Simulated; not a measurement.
# Os4Ce2, r2SCAN with spin-orbit coupling: a self-consistent calculation at fixed positions

Program: an electronic-structure code (development build), plane waves with its own PAW datasets. The cell is a known structure type with other elements put in, at an estimated volume. It was generated, and needn't be a real material.

## Input

Lengths are in Å, energies in eV and positions fractional. Keys for the starting density, mixing and convergence are left out.

```yaml
crystal:
  lattice:
    - [0.0, 3.939808, 3.939808]
    - [3.939808, 0.0, 3.939808]
    - [3.939808, 3.939808, 0.0]
  atoms:
    - { symbol: Os, position: [0.625, 0.625, 0.625], spin: 2, spin_axis: [0.70711, 0.70711, 0.0] }
    - { symbol: Os, position: [0.125, 0.625, 0.625], spin: -2, spin_axis: [0.70711, 0.70711, 0.0] }
    - { symbol: Os, position: [0.625, 0.625, 0.125], spin: 2, spin_axis: [0.70711, 0.70711, 0.0] }
    - { symbol: Os, position: [0.625, 0.125, 0.625], spin: -2, spin_axis: [0.70711, 0.70711, 0.0] }
    - { symbol: Ce, position: [0.0, 0.0, 0.0], spin: 1, spin_axis: [0.70711, 0.70711, 0.0] }
    - { symbol: Ce, position: [0.25, 0.25, 0.25], spin: -1, spin_axis: [0.70711, 0.70711, 0.0] }
kpoints:
  mp_grid: { grid: [4, 4, 4], shift: [0.0, 0.0, 0.0] }
magnetization:
  noncollinear: true
  spin_orbit: true
scf:
  occupations: { method: fermi_dirac, width: 0.0803 }
hamiltonian:
  pseudopotentials: { kind: paw_fr }
  xc: r2scan
basis:
  ecutwfc: 500
```

## Result

- Free energy: -58642.8477 eV per cell, -9773.8079 eV per atom (its zero depends on the PAW datasets)
- Energy extrapolated to zero smearing: -58642.7415 eV per cell
- Valence electrons: 88
- k-points at the start of the run: 26
- Spin: spinor wavefunctions
- Total spin moment of the cell: about (-0.1, -0.1, 0.0) μB

Electrons near each atom are the smooth valence density's integral over a sphere (radii in Å: Os 1.40, Ce 1.40). The spheres may overlap, only waves up to 11 Å⁻¹ are summed, and the values aren't ionic charges. The spin moments are the program's own, under a smooth weight round each atom that overlaps its neighbours', so an atom can show some of a neighbour's spin and they needn't add up to the total.

| Atom | Electrons | Spin moment (x, y, z), μB |
|---|---|---|
| Os 1 | 14.75 | 0.02, 0.02, 0.00 |
| Os 2 | 14.75 | 0.02, 0.02, 0.00 |
| Os 3 | 14.75 | 0.02, 0.02, 0.00 |
| Os 4 | 14.75 | 0.02, 0.02, 0.00 |
| Ce 5 | 9.32 | -0.07, -0.07, 0.00 |
| Ce 6 | 9.32 | -0.07, -0.07, 0.00 |

Long-wave Fourier components of the smooth valence density, as its integral over the cell times exp(-iG·r), in electrons:

| h k l | d, Å | Re | Im |
|---|---|---|---|
| 0 0 1 | 4.549 | -9.87 | 9.87 |
| 0 1 0 | 4.549 | -9.87 | 9.87 |
| 1 0 0 | 4.549 | -9.87 | 9.87 |
| 1 1 1 | 4.549 | -9.87 | -9.87 |
| 0 1 -1 | 2.786 | 7.66 | 0.00 |
| 1 0 -1 | 2.786 | 7.66 | 0.00 |
| 1 1 2 | 2.786 | 7.66 | 0.00 |
| 1 2 1 | 2.786 | 7.66 | 0.00 |
| 1 -1 0 | 2.786 | 7.66 | 0.00 |
| 2 1 1 | 2.786 | 7.66 | 0.00 |
| 0 1 2 | 2.376 | 12.3 | 12.3 |
| 0 2 1 | 2.376 | 12.3 | 12.3 |
| 1 0 2 | 2.376 | 12.3 | 12.3 |
| 1 1 -1 | 2.376 | 12.3 | -12.3 |

This state isn't known to be the ground state. An open f shell has many self-consistent states, and a run often ends in a higher one.
